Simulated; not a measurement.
# In2Nb6, a composed functional: a self-consistent calculation at fixed positions

Program: an electronic-structure code (development build), plane waves with its own PAW datasets. The cell is a known structure type with other elements put in, at an estimated volume. It was generated, and needn't be a real material.

## Input

Lengths are in Å, energies in eV and positions fractional. Keys for the starting density, mixing and convergence are left out.

```yaml
crystal:
  lattice:
    - [5.266756, 0.0, 0.0]
    - [0.0, 5.266756, 0.0]
    - [0.0, 0.0, 5.266756]
  atoms:
    - { symbol: In, position: [0.0, 0.0, 0.0] }
    - { symbol: In, position: [0.5, 0.5, 0.5] }
    - { symbol: Nb, position: [0.25, 0.0, 0.5] }
    - { symbol: Nb, position: [0.5, 0.75, 0.0] }
    - { symbol: Nb, position: [0.75, 0.0, 0.5] }
    - { symbol: Nb, position: [0.5, 0.25, 0.0] }
    - { symbol: Nb, position: [0.0, 0.5, 0.75] }
    - { symbol: Nb, position: [0.0, 0.5, 0.25] }
kpoints:
  mp_grid: { grid: [4, 4, 4], shift: [0.5, 0.5, 0.5] }
magnetization:
  spin_polarized: false
scf:
  occupations: { method: fermi_dirac }
  lower_state_search: "off"
hamiltonian:
  pseudopotentials: { kind: paw }
  xc: { exchange: rpbe, correlation: pbe }
basis:
  ecutwfc: 420
```

## Result

- Free energy: -38567.3251 eV per cell, -4820.9156 eV per atom (its zero depends on the PAW datasets)
- Energy extrapolated to zero smearing: -38567.1358 eV per cell
- Valence electrons: 104
- k-points at the start of the run: 4
- Spin: not polarised

Electrons near each atom are the smooth valence density's integral over a sphere (radii in Å: In 1.40, Nb 1.40). The spheres may overlap, only waves up to 11 Å⁻¹ are summed, and the values aren't ionic charges.

| Atom | Electrons |
|---|---|
| In 1 | 11.88 |
| In 2 | 11.88 |
| Nb 3 | 11.45 |
| Nb 4 | 11.45 |
| Nb 5 | 11.45 |
| Nb 6 | 11.45 |
| Nb 7 | 11.45 |
| Nb 8 | 11.45 |

Long-wave Fourier components of the smooth valence density, as its integral over the cell times exp(-iG·r), in electrons:

| h k l | d, Å | Re | Im |
|---|---|---|---|
| 0 1 1 | 3.724 | 1.12 | 0.00 |
| 0 1 -1 | 3.724 | 1.12 | 0.00 |
| 1 0 1 | 3.724 | 1.12 | 0.00 |
| 1 0 -1 | 3.724 | 1.12 | 0.00 |
| 1 1 0 | 3.724 | 1.12 | 0.00 |
| 1 -1 0 | 3.724 | 1.12 | 0.00 |
| 0 0 2 | 2.633 | 25.0 | 0.00 |
| 0 2 0 | 2.633 | 25.0 | 0.00 |
| 2 0 0 | 2.633 | 25.0 | 0.00 |
| 0 1 2 | 2.355 | 19.6 | 0.00 |
| 0 1 -2 | 2.355 | 19.6 | 0.00 |
| 0 2 1 | 2.355 | -19.6 | 0.00 |
| 0 2 -1 | 2.355 | -19.6 | 0.00 |
| 1 0 2 | 2.355 | -19.6 | 0.00 |

This state isn't known to be the ground state.
